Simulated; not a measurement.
# Mn2Pd2As2, BLYP: a self-consistent calculation at fixed positions

Program: an electronic-structure code (development build), plane waves with its own PAW datasets. The cell is a known structure type with other elements put in, at an estimated volume. It was generated, and needn't be a real material.

## Input

Lengths are in Å, energies in eV and positions fractional. Keys for the starting density, mixing and convergence are left out.

```yaml
crystal:
  lattice:
    - [3.762114, 0.0, 0.0]
    - [0.0, 3.762114, 0.0]
    - [0.0, 0.0, 6.55287]
  atoms:
    - { symbol: Mn, position: [0.0, 0.5, 0.351] }
    - { symbol: Mn, position: [0.5, 0.0, 0.649] }
    - { symbol: Pd, position: [0.0, 0.0, 0.0] }
    - { symbol: Pd, position: [0.5, 0.5, 0.0] }
    - { symbol: As, position: [0.0, 0.5, 0.727] }
    - { symbol: As, position: [0.5, 0.0, 0.273] }
kpoints:
  mp_grid: { grid: [5, 5, 3], shift: [0.0, 0.0, 0.0] }
magnetization:
  spin_polarized: false
scf:
  occupations: { method: fermi_dirac }
  lower_state_search: "off"
hamiltonian:
  pseudopotentials: { kind: paw }
  xc: blyp
basis:
  ecutwfc: 420
```

## Result

- Free energy: -31519.0570 eV per cell, -5253.1762 eV per atom (its zero depends on the PAW datasets)
- Energy extrapolated to zero smearing: -31518.8292 eV per cell
- Valence electrons: 96
- k-points at the start of the run: 12
- Spin: not polarised

Electrons near each atom are the smooth valence density's integral over a sphere (radii in Å: Mn 1.40, Pd 1.40, As 1.40). The spheres may overlap, only waves up to 11 Å⁻¹ are summed, and the values aren't ionic charges.

| Atom | Electrons |
|---|---|
| Mn 1 | 14.30 |
| Mn 2 | 14.30 |
| Pd 3 | 17.56 |
| Pd 4 | 17.56 |
| As 5 | 14.30 |
| As 6 | 14.30 |

Long-wave Fourier components of the smooth valence density, as the integral over the cell of the density times exp(-iG·r), in electrons:

| h k l | d, Å | Re | Im |
|---|---|---|---|
| 0 0 1 | 6.553 | 12.4 | 0.00 |
| 0 0 2 | 3.276 | -1.86 | 0.00 |
| 0 1 1 | 3.263 | 0.00 | -3.32 |
| 0 1 -1 | 3.263 | 0.00 | 3.32 |
| 1 0 1 | 3.263 | 0.00 | 3.32 |
| 1 0 -1 | 3.263 | 0.00 | -3.32 |
| 1 1 0 | 2.660 | -16.7 | 0.00 |
| 1 -1 0 | 2.660 | -16.7 | 0.00 |
| 0 1 2 | 2.471 | 0.00 | -12.4 |
| 0 1 -2 | 2.471 | 0.00 | 12.4 |
| 1 0 2 | 2.471 | 0.00 | 12.4 |
| 1 0 -2 | 2.471 | 0.00 | -12.4 |
| 1 1 1 | 2.465 | 32.8 | 0.00 |
| 1 1 -1 | 2.465 | 32.8 | 0.00 |

This state isn't known to be the ground state. Spin polarisation was switched off, and a magnetic state may lie much lower.
